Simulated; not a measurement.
# Gd2Cr2Sb8, r2SCAN: a self-consistent calculation at fixed positions

Program: an electronic-structure code (development build), plane waves with its own PAW datasets. The cell is a slab in vacuum. It was generated, and needn't be a real material.

## Input

Lengths are in Å, energies in eV and positions fractional. Keys for the starting density, mixing and convergence are left out.

```yaml
crystal:
  lattice:
    - [7.627803, 0.0, 0.0]
    - [3.395756, 6.834019, 0.0]
    - [0.0, 0.0, 22.36617637]
  atoms:
    - { symbol: Gd, position: [0.299498, 0.294692, 0.52556376] }
    - { symbol: Gd, position: [0.29457, 0.798422, 0.38003814] }
    - { symbol: Cr, position: [0.796686, 0.798194, 0.52674824] }
    - { symbol: Cr, position: [0.793603, 0.296438, 0.38081289] }
    - { symbol: Sb, position: [0.046042, 0.718789, 0.4715421] }
    - { symbol: Sb, position: [0.372781, 0.534778, 0.61843972] }
    - { symbol: Sb, position: [0.875239, 0.540267, 0.57910496] }
    - { symbol: Sb, position: [0.052118, 0.22383, 0.43517821] }
    - { symbol: Sb, position: [0.541528, 0.371516, 0.43260772] }
    - { symbol: Sb, position: [0.533572, 0.876001, 0.47365215] }
    - { symbol: Sb, position: [0.215729, 0.055803, 0.61996186] }
    - { symbol: Sb, position: [0.713981, 0.051823, 0.57785908] }
kpoints:
  mp_grid: { grid: [3, 3, 1], shift: [0.0, 0.0, 0.0] }
magnetization:
  spin_polarized: false
scf:
  occupations: { method: gaussian, width: 0.0648 }
hamiltonian:
  pseudopotentials: { kind: paw }
  xc: r2scan
efield:
  axis: 3
  dipole_correction: true
basis:
  ecutwfc: 500
```

## Result

- Free energy: -77419.7995 eV per cell, -6451.6500 eV per atom (its zero depends on the PAW datasets)
- Energy extrapolated to zero smearing: -77419.7782 eV per cell
- Valence electrons: 184
- k-points at the start of the run: 5
- Spin: not polarised

Electrons near each atom are the smooth valence density's integral over a sphere (radii in Å: Gd 1.40, Cr 1.40, Sb 1.40). The spheres may overlap, only waves up to 11 Å⁻¹ are summed, and the values aren't ionic charges.

| Atom | Electrons |
|---|---|
| Gd 1 | 15.98 |
| Gd 2 | 15.86 |
| Cr 3 | 15.18 |
| Cr 4 | 13.88 |
| Sb 5 | 13.40 |
| Sb 6 | 12.87 |
| Sb 7 | 13.27 |
| Sb 8 | 13.40 |
| Sb 9 | 13.50 |
| Sb 10 | 13.35 |
| Sb 11 | 12.85 |
| Sb 12 | 13.35 |

Long-wave Fourier components of the smooth valence density, as its integral over the cell times exp(-iG·r), in electrons:

| h k l | d, Å | Re | Im |
|---|---|---|---|
| 0 0 1 | 22.366 | -159 | 0.84 |
| 0 0 2 | 11.183 | 95.5 | -0.82 |
| 0 0 3 | 7.455 | -25.3 | -0.23 |
| 0 1 0 | 6.834 | -0.51 | -3.27 |
| 1 0 0 | 6.831 | -2.50 | -7.47 |
| 0 1 1 | 6.536 | -1.50 | 2.39 |
| 0 1 -1 | 6.536 | 1.64 | 1.10 |
| 1 0 1 | 6.533 | 4.01 | 2.50 |
| 1 0 -1 | 6.533 | -1.53 | 3.80 |
| 1 1 0 | 6.485 | -1.47 | 1.02 |
| 1 1 1 | 6.229 | -3.75 | -26.4 |
| 1 1 -1 | 6.229 | 22.2 | 14.3 |
| 0 1 2 | 5.831 | 4.61 | 1.21 |
| 0 1 -2 | 5.831 | -2.21 | 3.69 |

This state isn't known to be the ground state.
